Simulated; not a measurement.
# LiBC4Br4, r2SCAN0: a self-consistent calculation at fixed positions

Program: an electronic-structure code (development build), plane waves with its own PAW datasets. The cell is a known structure type with other elements put in, at an estimated volume. It was generated, and needn't be a real material.

## Input

Lengths are in Å, energies in eV and positions fractional. Keys for the starting density, mixing and convergence are left out.

```yaml
crystal:
  lattice:
    - [7.263597, 0.0, 0.0]
    - [0.0, 7.263597, 0.0]
    - [0.0, 0.0, 7.263597]
  atoms:
    - { symbol: Li, position: [0.5, 0.5, 0.5] }
    - { symbol: B, position: [0.0, 0.0, 0.0] }
    - { symbol: C, position: [0.83314, 0.16686, 0.16686] }
    - { symbol: C, position: [0.16686, 0.16686, 0.83314] }
    - { symbol: C, position: [0.16686, 0.83314, 0.16686] }
    - { symbol: C, position: [0.83314, 0.83314, 0.83314] }
    - { symbol: Br, position: [0.7129, 0.2871, 0.2871] }
    - { symbol: Br, position: [0.2871, 0.2871, 0.7129] }
    - { symbol: Br, position: [0.2871, 0.7129, 0.2871] }
    - { symbol: Br, position: [0.7129, 0.7129, 0.7129] }
kpoints:
  mp_grid: { grid: [2, 2, 2], shift: [0, 0, 0] }
magnetization:
  spin_polarized: false
scf:
  occupations: { method: gaussian, width: 0.1124 }
hamiltonian:
  pseudopotentials: { kind: paw }
  xc: r2scan0
basis:
  ecutwfc: 500
```

## Result

The hybrid ran on the mesh above. Its free energy and density were then corrected to a 3×3×3 mesh, by adding the change that an r2SCAN run showed between the two meshes.

- Free energy: -12502.9929 eV per cell, -1250.2993 eV per atom (its zero depends on the PAW datasets)
- Valence electrons: 50
- k-points at the start of the run: 4
- Spin: not polarised

Electrons near each atom are the smooth valence density's integral over a sphere (radii in Å: Li 1.40, B 1.15, C 1.06, Br 1.40). The spheres may overlap, only waves up to 11 Å⁻¹ are summed, and the values aren't ionic charges.

| Atom | Electrons |
|---|---|
| Li 1 | 2.37 |
| B 2 | 1.88 |
| C 3 | 3.99 |
| C 4 | 3.99 |
| C 5 | 3.99 |
| C 6 | 3.99 |
| Br 7 | 6.85 |
| Br 8 | 6.85 |
| Br 9 | 6.85 |
| Br 10 | 6.85 |

Long-wave Fourier components of the smooth valence density, as its integral over the cell times exp(-iG·r), in electrons:

| h k l | d, Å | Re | Im |
|---|---|---|---|
| 0 0 1 | 7.264 | 2.08 | 0.00 |
| 0 1 0 | 7.264 | 2.08 | 0.00 |
| 1 0 0 | 7.264 | 2.08 | 0.00 |
| 0 1 1 | 5.136 | 8.74 | 0.00 |
| 0 1 -1 | 5.136 | 8.74 | 0.00 |
| 1 0 1 | 5.136 | 8.74 | 0.00 |
| 1 0 -1 | 5.136 | 8.74 | 0.00 |
| 1 1 0 | 5.136 | 8.74 | 0.00 |
| 1 -1 0 | 5.136 | 8.74 | 0.00 |
| 1 1 1 | 4.194 | 1.03 | -23.4 |
| 1 1 -1 | 4.194 | 1.03 | 23.4 |
| 1 -1 1 | 4.194 | 1.03 | 23.4 |
| 1 -1 -1 | 4.194 | 1.03 | -23.4 |
| 0 0 2 | 3.632 | -15.3 | 0.00 |

This state isn't known to be the ground state.
